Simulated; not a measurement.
# PtK2Br6, PBE: a self-consistent calculation at fixed positions

Program: an electronic-structure code (development build), plane waves with its own PAW datasets. The cell is strained, with displaced atoms. It was generated, and needn't be a real material.

## Input

Lengths are in Å, energies in eV and positions fractional. Keys for the starting density, mixing and convergence are left out.

```yaml
crystal:
  lattice:
    - [0.008479, 5.128543, 5.131915]
    - [5.139693, 0.008917, 5.131477]
    - [5.136117, 5.124529, 0.012493]
  atoms:
    - { symbol: Pt, position: [0.009692, 0.013601, 0.987723] }
    - { symbol: K, position: [0.255611, 0.246733, 0.242663] }
    - { symbol: K, position: [0.739768, 0.744206, 0.757289] }
    - { symbol: Br, position: [0.753176, 0.24669, 0.233311] }
    - { symbol: Br, position: [0.245845, 0.749745, 0.250741] }
    - { symbol: Br, position: [0.247404, 0.749684, 0.748551] }
    - { symbol: Br, position: [0.775904, 0.234411, 0.755282] }
    - { symbol: Br, position: [0.230809, 0.24239, 0.771384] }
    - { symbol: Br, position: [0.754277, 0.770196, 0.243383] }
kpoints:
  mp_grid: { grid: [3, 3, 3], shift: [0.5, 0.0, 0.0] }
magnetization:
  spin_polarized: false
scf:
  occupations: { method: fermi_dirac }
  lower_state_search: "off"
hamiltonian:
  pseudopotentials: { kind: paw }
  xc: pbe
basis:
  ecutwfc: 420
```

## Result

- Free energy: -32306.2151 eV per cell, -3589.5795 eV per atom (its zero depends on the PAW datasets)
- Energy extrapolated to zero smearing: -32306.2139 eV per cell
- Valence electrons: 78
- k-points at the start of the run: 14
- Spin: not polarised

Electrons near each atom are the smooth valence density's integral over a sphere (radii in Å: Pt 1.40, K 1.40, Br 1.40). The spheres may overlap, only waves up to 11 Å⁻¹ are summed, and the values aren't ionic charges.

| Atom | Electrons |
|---|---|
| Pt 1 | 17.11 |
| K 2 | 7.79 |
| K 3 | 7.79 |
| Br 4 | 6.09 |
| Br 5 | 6.06 |
| Br 6 | 6.04 |
| Br 7 | 6.15 |
| Br 8 | 6.23 |
| Br 9 | 6.07 |

Long-wave Fourier components of the smooth valence density, as its integral over the cell times exp(-iG·r), in electrons:

| h k l | d, Å | Re | Im |
|---|---|---|---|
| 1 1 1 | 5.932 | 17.6 | -1.05 |
| 1 0 0 | 5.919 | 16.8 | -0.99 |
| 0 1 0 | 5.918 | 17.0 | -1.25 |
| 0 0 1 | 5.912 | 17.8 | 1.13 |
| 0 1 1 | 5.134 | 11.1 | -1.81 |
| 1 1 0 | 5.125 | 11.0 | -2.94 |
| 1 0 1 | 5.122 | 11.1 | 1.51 |
| 1 2 1 | 3.631 | 16.2 | -1.00 |
| 1 1 2 | 3.628 | 16.3 | -0.55 |
| 2 1 1 | 3.628 | 16.3 | 0.28 |
| 1 -1 0 | 3.624 | 16.3 | 1.79 |
| 1 0 -1 | 3.623 | 16.2 | -2.18 |
| 0 1 -1 | 3.619 | 16.2 | -2.61 |
| 1 2 2 | 3.098 | 11.4 | -1.01 |

This state isn't known to be the ground state.
